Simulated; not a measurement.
# H6Cs2Be2, a composed functional: a self-consistent calculation at fixed positions

Program: an electronic-structure code (development build), plane waves with its own PAW datasets. The cell is strained, with displaced atoms. It was generated, and needn't be a real material.

## Input

Lengths are in Å, energies in eV and positions fractional. Keys for the starting density, mixing and convergence are left out.

```yaml
crystal:
  lattice:
    - [5.019472, 0.002082, -0.004557]
    - [0.002425, 5.844438, 0.006444]
    - [-2.390264, 0.007112, 7.371966]
  atoms:
    - { symbol: H, position: [0.896793, 0.248272, 0.640747] }
    - { symbol: H, position: [0.077258, 0.768073, 0.356235] }
    - { symbol: Cs, position: [0.187941, 0.752849, 0.763656] }
    - { symbol: Cs, position: [0.822856, 0.262237, 0.222577] }
    - { symbol: H, position: [0.69403, 0.452688, 0.824274] }
    - { symbol: H, position: [0.305161, 0.935613, 0.173468] }
    - { symbol: H, position: [0.288971, 0.558983, 0.175981] }
    - { symbol: H, position: [0.719408, 0.060664, 0.848727] }
    - { symbol: Be, position: [0.744774, 0.244339, 0.755804] }
    - { symbol: Be, position: [0.230156, 0.754427, 0.24145] }
kpoints:
  mp_grid: { grid: [2, 2, 2], shift: [0, 0, 0] }
magnetization:
  spin_polarized: false
scf:
  occupations: { method: fermi_dirac, width: 0.058 }
hamiltonian:
  pseudopotentials: { kind: paw }
  xc: { preset: r2scan0, exx: 0.288 }
basis:
  ecutwfc: 500
```

## Result

The hybrid ran on the mesh above. Its free energy and density were then corrected to a 4×3×3 mesh, by adding the change that an r2SCAN run showed between the two meshes.

- Free energy: -11656.3990 eV per cell, -1165.6399 eV per atom (its zero depends on the PAW datasets)
- Valence electrons: 28
- k-points at the start of the run: 8
- Spin: not polarised

Electrons near each atom are the smooth valence density's integral over a sphere (radii in Å: H 0.66, Cs 1.40, Be 1.31). The spheres may overlap, only waves up to 11 Å⁻¹ are summed, and the values aren't ionic charges.

| Atom | Electrons |
|---|---|
| H 1 | 0.73 |
| H 2 | 0.73 |
| Cs 3 | 6.68 |
| Cs 4 | 6.68 |
| H 5 | 0.72 |
| H 6 | 0.75 |
| H 7 | 0.74 |
| H 8 | 0.74 |
| Be 9 | 2.44 |
| Be 10 | 2.55 |

Long-wave Fourier components of the smooth valence density, as its integral over the cell times exp(-iG·r), in electrons:

| h k l | d, Å | Re | Im |
|---|---|---|---|
| 0 0 1 | 7.370 | 2.77 | -0.04 |
| 0 1 0 | 5.844 | -0.21 | 0.11 |
| 1 0 0 | 4.773 | 5.34 | 0.01 |
| 1 0 -1 | 4.729 | -4.53 | 0.90 |
| 0 1 1 | 4.584 | -5.70 | -0.10 |
| 0 1 -1 | 4.574 | 5.66 | -0.78 |
| 1 1 0 | 3.700 | 11.8 | -0.48 |
| 1 -1 0 | 3.694 | -11.7 | -0.23 |
| 0 0 2 | 3.685 | -12.3 | -0.60 |
| 1 1 -1 | 3.676 | 3.61 | -0.65 |
| 1 -1 -1 | 3.676 | -3.35 | 0.17 |
| 1 0 1 | 3.538 | 0.56 | -0.06 |
| 1 0 -2 | 3.484 | -2.60 | 0.74 |
| 0 1 2 | 3.120 | -1.72 | -0.04 |

This state isn't known to be the ground state.
